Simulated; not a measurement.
# Yb4Cd4Pd4, PBE: a self-consistent calculation at fixed positions

Program: an electronic-structure code (development build), plane waves with its own PAW datasets. The cell is a known structure type with other elements put in, then strained and with its atoms displaced. It was generated, and needn't be a real material.

## Input

Lengths are in Å, energies in eV and positions fractional. Keys for the starting density, mixing and convergence are left out.

```yaml
crystal:
  lattice:
    - [7.096149, -0.059724, 0.212954]
    - [-0.035341, 4.235811, -0.006068]
    - [0.254914, -0.012276, 8.770262]
  atoms:
    - { symbol: Yb, position: [0.00592, 0.284831, 0.682858] }
    - { symbol: Yb, position: [0.504642, 0.786483, 0.180268] }
    - { symbol: Yb, position: [0.574183, 0.272682, 0.815844] }
    - { symbol: Yb, position: [0.952806, 0.791906, 0.321783] }
    - { symbol: Cd, position: [0.164422, 0.241275, 0.069026] }
    - { symbol: Cd, position: [0.342409, 0.757749, 0.560098] }
    - { symbol: Cd, position: [0.650827, 0.22809, 0.43582] }
    - { symbol: Cd, position: [0.844905, 0.728971, 0.951901] }
    - { symbol: Pd, position: [0.231977, 0.237003, 0.36007] }
    - { symbol: Pd, position: [0.28808, 0.797441, 0.883999] }
    - { symbol: Pd, position: [0.761523, 0.181189, 0.133442] }
    - { symbol: Pd, position: [0.745995, 0.73231, 0.644527] }
kpoints:
  mp_grid: { grid: [3, 4, 2], shift: [0.5, 0.5, 0.5] }
magnetization:
  spin_polarized: false
scf:
  occupations: { method: fermi_dirac }
  lower_state_search: "off"
hamiltonian:
  pseudopotentials: { kind: paw }
  xc: pbe
basis:
  ecutwfc: 420
```

## Result

- Free energy: -116095.3509 eV per cell, -9674.6126 eV per atom (its zero depends on the PAW datasets)
- Energy extrapolated to zero smearing: -116095.0992 eV per cell
- Valence electrons: 248
- k-points at the start of the run: 12
- Spin: not polarised

Electrons near each atom are the smooth valence density's integral over a sphere (radii in Å: Yb 1.40, Cd 1.40, Pd 1.40). The spheres may overlap, only waves up to 11 Å⁻¹ are summed, and the values aren't ionic charges.

| Atom | Electrons |
|---|---|
| Yb 1 | 22.05 |
| Yb 2 | 22.15 |
| Yb 3 | 22.12 |
| Yb 4 | 22.09 |
| Cd 5 | 18.86 |
| Cd 6 | 18.76 |
| Cd 7 | 18.85 |
| Cd 8 | 18.93 |
| Pd 9 | 17.32 |
| Pd 10 | 17.26 |
| Pd 11 | 17.52 |
| Pd 12 | 17.40 |

Long-wave Fourier components of the smooth valence density, as its integral over the cell times exp(-iG·r), in electrons:

| h k l | d, Å | Re | Im |
|---|---|---|---|
| 0 0 1 | 8.759 | 2.57 | -3.28 |
| 1 0 0 | 7.086 | -0.97 | 15.7 |
| 1 0 1 | 5.675 | -4.92 | -0.72 |
| 1 0 -1 | 5.357 | 3.30 | 4.26 |
| 0 0 2 | 4.379 | -9.93 | -2.28 |
| 0 1 0 | 4.235 | 14.1 | 0.18 |
| 1 0 2 | 3.828 | 6.59 | -13.5 |
| 0 1 -1 | 3.816 | -0.33 | 21.5 |
| 0 1 1 | 3.810 | 7.42 | -17.4 |
| 1 -1 0 | 3.662 | -3.15 | 5.57 |
| 1 0 -2 | 3.631 | -8.31 | -9.24 |
| 1 1 0 | 3.609 | -4.69 | -8.71 |
| 2 0 0 | 3.543 | -12.5 | -2.13 |
| 1 -1 1 | 3.418 | 14.5 | -14.8 |

This state isn't known to be the ground state.
